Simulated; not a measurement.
# S2As2Hf2, a composed functional: a self-consistent calculation at fixed positions

Program: an electronic-structure code (development build), plane waves with its own PAW datasets. The cell is a known structure type with other elements put in, at an estimated volume. It was generated, and needn't be a real material.

## Input

Lengths are in Å, energies in eV and positions fractional. Keys for the starting density, mixing and convergence are left out.

```yaml
crystal:
  lattice:
    - [3.710137, 0.0, 0.0]
    - [0.0, 3.710137, 0.0]
    - [0.0, 0.0, 8.244749]
  atoms:
    - { symbol: S, position: [0.0, 0.5, 0.618] }
    - { symbol: S, position: [0.5, 0.0, 0.382] }
    - { symbol: As, position: [0.0, 0.0, 0.0] }
    - { symbol: As, position: [0.5, 0.5, 0.0] }
    - { symbol: Hf, position: [0.0, 0.5, 0.267] }
    - { symbol: Hf, position: [0.5, 0.0, 0.733] }
kpoints:
  mp_grid: { grid: [5, 5, 3], shift: [0.0, 0.0, 0.5] }
magnetization:
  spin_polarized: false
scf:
  occupations: { method: fermi_dirac }
  lower_state_search: "off"
hamiltonian:
  pseudopotentials: { kind: paw }
  xc: { exchange: r2scan, correlation: pbesol }
basis:
  ecutwfc: 500
```

## Result

- Free energy: -43054.3507 eV per cell, -7175.7251 eV per atom (its zero depends on the PAW datasets)
- Energy extrapolated to zero smearing: -43054.3150 eV per cell
- Valence electrons: 94
- k-points at the start of the run: 12
- Spin: not polarised

Electrons near each atom are the smooth valence density's integral over a sphere (radii in Å: S 1.32, As 1.40, Hf 1.40). The spheres may overlap, only waves up to 11 Å⁻¹ are summed, and the values aren't ionic charges.

| Atom | Electrons |
|---|---|
| S 1 | 5.43 |
| S 2 | 5.43 |
| As 3 | 14.36 |
| As 4 | 14.36 |
| Hf 5 | 23.75 |
| Hf 6 | 23.75 |

Long-wave Fourier components of the smooth valence density, as its integral over the cell times exp(-iG·r), in electrons:

| h k l | d, Å | Re | Im |
|---|---|---|---|
| 0 0 1 | 8.245 | 15.0 | 0.00 |
| 0 0 2 | 4.122 | -15.5 | 0.00 |
| 0 1 1 | 3.383 | 0.00 | 32.7 |
| 0 1 -1 | 3.383 | 0.00 | -32.7 |
| 1 0 1 | 3.383 | 0.00 | -32.7 |
| 1 0 -1 | 3.383 | 0.00 | 32.7 |
| 0 1 2 | 2.758 | 0.00 | -2.28 |
| 0 1 -2 | 2.758 | 0.00 | 2.28 |
| 1 0 2 | 2.758 | 0.00 | 2.28 |
| 1 0 -2 | 2.758 | 0.00 | -2.28 |
| 0 0 3 | 2.748 | 31.7 | 0.00 |
| 1 1 0 | 2.623 | -17.1 | 0.00 |
| 1 -1 0 | 2.623 | -17.1 | 0.00 |
| 1 1 1 | 2.500 | 23.5 | 0.00 |

This state isn't known to be the ground state.
